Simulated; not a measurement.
# Tb2N2, PBE +U: a self-consistent calculation at fixed positions

Program: an electronic-structure code (development build), plane waves with its own PAW datasets. The cell is a known structure type with other elements put in, at an estimated volume. It was generated, and needn't be a real material.

## Input

Lengths are in Å, energies in eV and positions fractional. Keys for the starting density, mixing and convergence are left out.

```yaml
crystal:
  lattice:
    - [4.97203751, 2.48601875, 2.48601875]
    - [2.48601875, 4.97203751, 2.48601875]
    - [2.48601875, 2.48601875, 4.97203751]
  atoms:
    - { symbol: Tb, position: [0.0, 0.0, 0.0], spin: 6.0 }
    - { symbol: Tb, position: [0.5, 0.5, 0.5], spin: 6.0 }
    - { symbol: "N", position: [0.25, 0.25, 0.25] }
    - { symbol: "N", position: [0.75, 0.75, 0.75] }
kpoints:
  mp_grid: { grid: [6, 6, 6], shift: [0.5, 0.5, 0.5] }
magnetization:
  spin_polarized: true
scf:
  occupations: { method: fermi_dirac }
hamiltonian:
  pseudopotentials: { kind: paw }
  xc: pbe
  hubbard:
    sites: [{ species: Tb, l: f, u_eff: 5.91 }]
    projectors: all-electron-ortho-atomic
basis:
  ecutwfc: 420
```

## Result

- Free energy: -20661.1250 eV per cell, -5165.2812 eV per atom (its zero depends on the PAW datasets)
- Energy extrapolated to zero smearing: -20661.1215 eV per cell
- Valence electrons: 48
- k-points at the start of the run: 28
- Spin: collinear
- Total spin moment of the cell: about 12.0 μB

Electrons near each atom are the smooth valence density's integral over a sphere (radii in Å: Tb 1.40, N 1.02). The spheres may overlap, only waves up to 11 Å⁻¹ are summed, and the values aren't ionic charges. The spin moments are the program's own, from other spheres that don't overlap.

| Atom | Electrons | Spin moment, μB |
|---|---|---|
| Tb 1 | 16.82 | 5.96 |
| Tb 2 | 16.82 | 5.96 |
| N 3 | 4.81 | -0.10 |
| N 4 | 4.81 | -0.10 |

Long-wave Fourier components of the smooth valence density, as its integral over the cell times exp(-iG·r), in electrons:

| h k l | d, Å | Re | Im |
|---|---|---|---|
| 0 1 1 | 2.871 | 15.5 | 0.00 |
| 1 0 1 | 2.871 | 15.5 | 0.00 |
| 1 1 0 | 2.871 | 15.5 | 0.00 |
| 2 2 2 | 2.871 | 15.5 | 0.00 |
| 1 1 2 | 2.486 | 25.4 | 0.00 |
| 1 2 1 | 2.486 | 25.4 | 0.00 |
| 2 1 1 | 2.486 | 25.4 | 0.00 |
| 0 1 -1 | 1.758 | 15.5 | 0.00 |
| 1 0 -1 | 1.758 | 15.5 | 0.00 |
| 1 -1 0 | 1.758 | 15.5 | 0.00 |
| 2 3 3 | 1.758 | 15.5 | 0.00 |
| 3 2 3 | 1.758 | 15.5 | 0.00 |
| 3 3 2 | 1.758 | 15.5 | 0.00 |
| 0 0 2 | 1.499 | 7.28 | 0.00 |

This state isn't known to be the ground state. An open f shell has many self-consistent states, and a run often ends in a higher one.
